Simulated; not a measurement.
# F6CoPd, PBE +U: a self-consistent calculation at fixed positions

Program: an electronic-structure code (development build), plane waves with its own PAW datasets. The cell is a known structure type with other elements put in, then strained and with its atoms displaced. It was generated, and needn't be a real material.

## Input

Lengths are in Å, energies in eV and positions fractional. Keys for the starting density, mixing and convergence are left out.

```yaml
crystal:
  lattice:
    - [2.379589, 4.152163, 0.005545]
    - [-2.515302, 4.230517, 0.122734]
    - [-0.060499, -2.727402, 4.36903]
  atoms:
    - { symbol: F, position: [0.253109, 0.569222, 0.757509] }
    - { symbol: F, position: [0.92725, 0.273322, 0.822159] }
    - { symbol: F, position: [0.583955, 0.884549, 0.76742] }
    - { symbol: F, position: [0.761273, 0.377926, 0.275939] }
    - { symbol: F, position: [0.075648, 0.748527, 0.220272] }
    - { symbol: F, position: [0.382342, 0.116844, 0.231213] }
    - { symbol: Co, position: [0.481036, 0.499142, 0.504578], spin: 3.0 }
    - { symbol: Pd, position: [0.017189, 0.947058, 0.943459], spin: 1.0 }
kpoints:
  mp_grid: { grid: [5, 4, 4], shift: [0.0, 0.5, 0.5] }
magnetization:
  spin_polarized: true
scf:
  occupations: { method: fermi_dirac }
hamiltonian:
  pseudopotentials: { kind: paw }
  xc: pbe
  hubbard:
    sites: [{ species: Co, l: d, u_eff: 6.56 }]
    projectors: all-electron-ortho-atomic
basis:
  ecutwfc: 420
```

## Result

- Free energy: -16940.3006 eV per cell, -2117.5376 eV per atom (its zero depends on the PAW datasets)
- Energy extrapolated to zero smearing: -16940.2972 eV per cell
- Valence electrons: 77
- k-points at the start of the run: 40
- Spin: collinear
- Total spin moment of the cell: about 3.0 μB

Electrons near each atom are the smooth valence density's integral over a sphere (radii in Å: F 0.96, Co 1.39, Pd 1.40). The spheres may overlap, only waves up to 11 Å⁻¹ are summed, and the values aren't ionic charges. The spin moments are the program's own, from other spheres that don't overlap.

| Atom | Electrons | Spin moment, μB |
|---|---|---|
| F 1 | 6.83 | 0.03 |
| F 2 | 6.80 | 0.02 |
| F 3 | 6.71 | 0.04 |
| F 4 | 6.68 | 0.01 |
| F 5 | 6.74 | 0.02 |
| F 6 | 6.71 | 0.01 |
| Co 7 | 16.94 | 2.53 |
| Pd 8 | 18.44 | 0.04 |

Eigenvalues of the Hubbard occupation matrices (spin up; spin down):

- Co 7 3d: 0.96 0.98 1.00 1.00 1.00; 0.04 0.08 0.11 0.97 0.99

Long-wave Fourier components of the smooth valence density, as its integral over the cell times exp(-iG·r), in electrons:

| h k l | d, Å | Re | Im |
|---|---|---|---|
| 0 0 1 | 4.407 | 3.53 | 4.67 |
| 0 1 0 | 4.141 | -2.81 | 2.71 |
| 1 1 -1 | 3.959 | -2.52 | -2.32 |
| 1 0 0 | 3.945 | 1.05 | -4.15 |
| 1 1 0 | 3.586 | 24.7 | 3.66 |
| 1 0 -1 | 3.566 | 26.7 | -2.78 |
| 0 1 -1 | 3.504 | 30.0 | 1.23 |
| 0 1 1 | 2.690 | 17.8 | 4.16 |
| 1 1 -2 | 2.558 | 14.9 | -5.35 |
| 1 0 1 | 2.558 | 22.5 | 1.45 |
| 1 2 -1 | 2.458 | 4.07 | 1.85 |
| 1 -1 0 | 2.444 | 7.23 | -2.11 |
| 2 1 -1 | 2.393 | 6.86 | -1.17 |
| 1 1 1 | 2.266 | -2.49 | 1.86 |

This state isn't known to be the ground state.
